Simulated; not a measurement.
# Ba3Zn2As4, PBEsol: a self-consistent calculation at fixed positions

Program: an electronic-structure code (development build), plane waves with its own PAW datasets. The cell matches entry 1562725 of the Crystallography Open Database, at 0.972 times its volume per atom.

## Input

Lengths are in Å, energies in eV and positions fractional. Keys for the starting density, mixing and convergence are left out.

```yaml
crystal:
  lattice:
    - [0.0, 4.454303, 0.0]
    - [8.377322, -2.227151, 0.0]
    - [2.813069, 0.0, -6.580199]
  atoms:
    - { symbol: Ba, position: [0.1437, 0.2874, 0.41856] }
    - { symbol: Ba, position: [0.8563, 0.7126, 0.58144] }
    - { symbol: Ba, position: [0.0, 0.0, 0.0] }
    - { symbol: Zn, position: [0.32838, 0.65676, 0.96341] }
    - { symbol: Zn, position: [0.67162, 0.34324, 0.03659] }
    - { symbol: As, position: [0.20638, 0.41276, 0.83267] }
    - { symbol: As, position: [0.79362, 0.58724, 0.16733] }
    - { symbol: As, position: [0.48895, 0.9779, 0.67972] }
    - { symbol: As, position: [0.51105, 0.0221, 0.32028] }
kpoints:
  mp_grid: { grid: [4, 3, 3], shift: [0.0, 0.5, 0.0] }
magnetization:
  spin_polarized: false
scf:
  occupations: { method: fermi_dirac }
  lower_state_search: "off"
hamiltonian:
  pseudopotentials: { kind: paw }
  xc: pbesol
basis:
  ecutwfc: 420
```

## Result

- Free energy: -43409.6290 eV per cell, -4823.2921 eV per atom (its zero depends on the PAW datasets)
- Energy extrapolated to zero smearing: -43409.6054 eV per cell
- Valence electrons: 114
- k-points at the start of the run: 19
- Spin: not polarised

Electrons near each atom are the smooth valence density's integral over a sphere (radii in Å: Ba 1.40, Zn 1.40, As 1.40). The spheres may overlap, only waves up to 11 Å⁻¹ are summed, and the values aren't ionic charges.

| Atom | Electrons |
|---|---|
| Ba 1 | 7.36 |
| Ba 2 | 7.36 |
| Ba 3 | 7.43 |
| Zn 4 | 11.25 |
| Zn 5 | 11.25 |
| As 6 | 14.13 |
| As 7 | 14.13 |
| As 8 | 14.12 |
| As 9 | 14.12 |

Long-wave Fourier components of the smooth valence density, as its integral over the cell times exp(-iG·r), in electrons:

| h k l | d, Å | Re | Im |
|---|---|---|---|
| 0 1 0 | 7.703 | -4.20 | 0.00 |
| 0 0 1 | 6.580 | 17.6 | 0.00 |
| 0 1 1 | 6.397 | -26.7 | 0.00 |
| 1 0 0 | 4.279 | -14.3 | 0.00 |
| 1 -1 0 | 4.279 | -14.3 | 0.00 |
| 0 1 -1 | 4.246 | -22.3 | 0.00 |
| 0 2 1 | 4.100 | -16.1 | 0.00 |
| 0 2 0 | 3.852 | 21.7 | 0.00 |
| 1 0 1 | 3.781 | 24.7 | 0.00 |
| 1 -1 -1 | 3.781 | 24.7 | 0.00 |
| 0 1 2 | 3.576 | 2.98 | 0.00 |
| 1 0 -1 | 3.421 | -16.4 | 0.00 |
| 1 -1 1 | 3.421 | -16.4 | 0.00 |
| 1 1 1 | 3.368 | 18.2 | 0.00 |

This state isn't known to be the ground state.
